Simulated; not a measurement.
# B6Cr2Th, PBEsol: a self-consistent calculation at fixed positions

Program: an electronic-structure code (development build), plane waves with its own PAW datasets. The cell is strained, with displaced atoms. It was generated, and needn't be a real material.

## Input

Lengths are in Å, energies in eV and positions fractional. Keys for the starting density, mixing and convergence are left out.

```yaml
crystal:
  lattice:
    - [-1.649094, 3.275327, 4.212329]
    - [3.223732, -0.029715, -0.004696]
    - [1.587077, 3.374923, -4.314228]
  atoms:
    - { symbol: B, position: [0.542501, 0.298432, 0.938708] }
    - { symbol: B, position: [0.066441, 0.303151, 0.460091] }
    - { symbol: B, position: [0.457492, 0.690565, 0.066299] }
    - { symbol: B, position: [0.924549, 0.69837, 0.535896] }
    - { symbol: Cr, position: [0.34379, 0.85295, 0.652306] }
    - { symbol: Cr, position: [0.646955, 0.164727, 0.347876] }
    - { symbol: Th, position: [0.999528, 0.988143, 0.00205] }
    - { symbol: B, position: [0.640411, 0.492496, 0.64318] }
    - { symbol: B, position: [0.359658, 0.493563, 0.362541] }
kpoints:
  mp_grid: { grid: [4, 6, 4], shift: [0.5, 0.0, 0.0] }
magnetization:
  spin_polarized: false
scf:
  occupations: { method: fermi_dirac }
hamiltonian:
  pseudopotentials: { kind: paw }
  xc: pbesol
basis:
  ecutwfc: 420
```

## Result

- Free energy: -20675.7240 eV per cell, -2297.3027 eV per atom (its zero depends on the PAW datasets)
- Energy extrapolated to zero smearing: -20675.6545 eV per cell
- Valence electrons: 58
- k-points at the start of the run: 48
- Spin: not polarised

Electrons near each atom are the smooth valence density's integral over a sphere (radii in Å: B 1.15, Cr 1.40, Th 1.40). The spheres may overlap, only waves up to 11 Å⁻¹ are summed, and the values aren't ionic charges.

| Atom | Electrons |
|---|---|
| B 1 | 3.13 |
| B 2 | 3.16 |
| B 3 | 3.13 |
| B 4 | 3.18 |
| Cr 5 | 14.05 |
| Cr 6 | 14.11 |
| Th 7 | 8.68 |
| B 8 | 3.26 |
| B 9 | 3.26 |

Long-wave Fourier components of the smooth valence density, as the integral over the cell of the density times exp(-iG·r), in electrons:

| h k l | d, Å | Re | Im |
|---|---|---|---|
| 0 0 1 | 5.320 | -9.07 | -0.17 |
| 1 0 0 | 5.165 | -9.21 | -0.27 |
| 1 0 -1 | 4.259 | -3.14 | -0.15 |
| 1 0 1 | 3.324 | 17.8 | 0.46 |
| 1 -1 -1 | 3.018 | 10.4 | 0.82 |
| 0 1 0 | 3.011 | 9.62 | -0.47 |
| 1 -1 0 | 2.922 | -12.7 | -1.92 |
| 0 1 1 | 2.879 | -12.8 | 1.31 |
| 0 0 2 | 2.660 | 0.21 | -0.06 |
| 1 0 -2 | 2.641 | 18.0 | 0.50 |
| 2 0 -1 | 2.583 | 17.7 | 0.95 |
| 2 0 0 | 2.582 | -0.19 | -0.23 |
| 0 1 -1 | 2.421 | 8.81 | -0.13 |
| 1 -1 -2 | 2.404 | 8.00 | 0.32 |

This state isn't known to be the ground state. Spin polarisation was switched off, and a magnetic state may lie much lower.
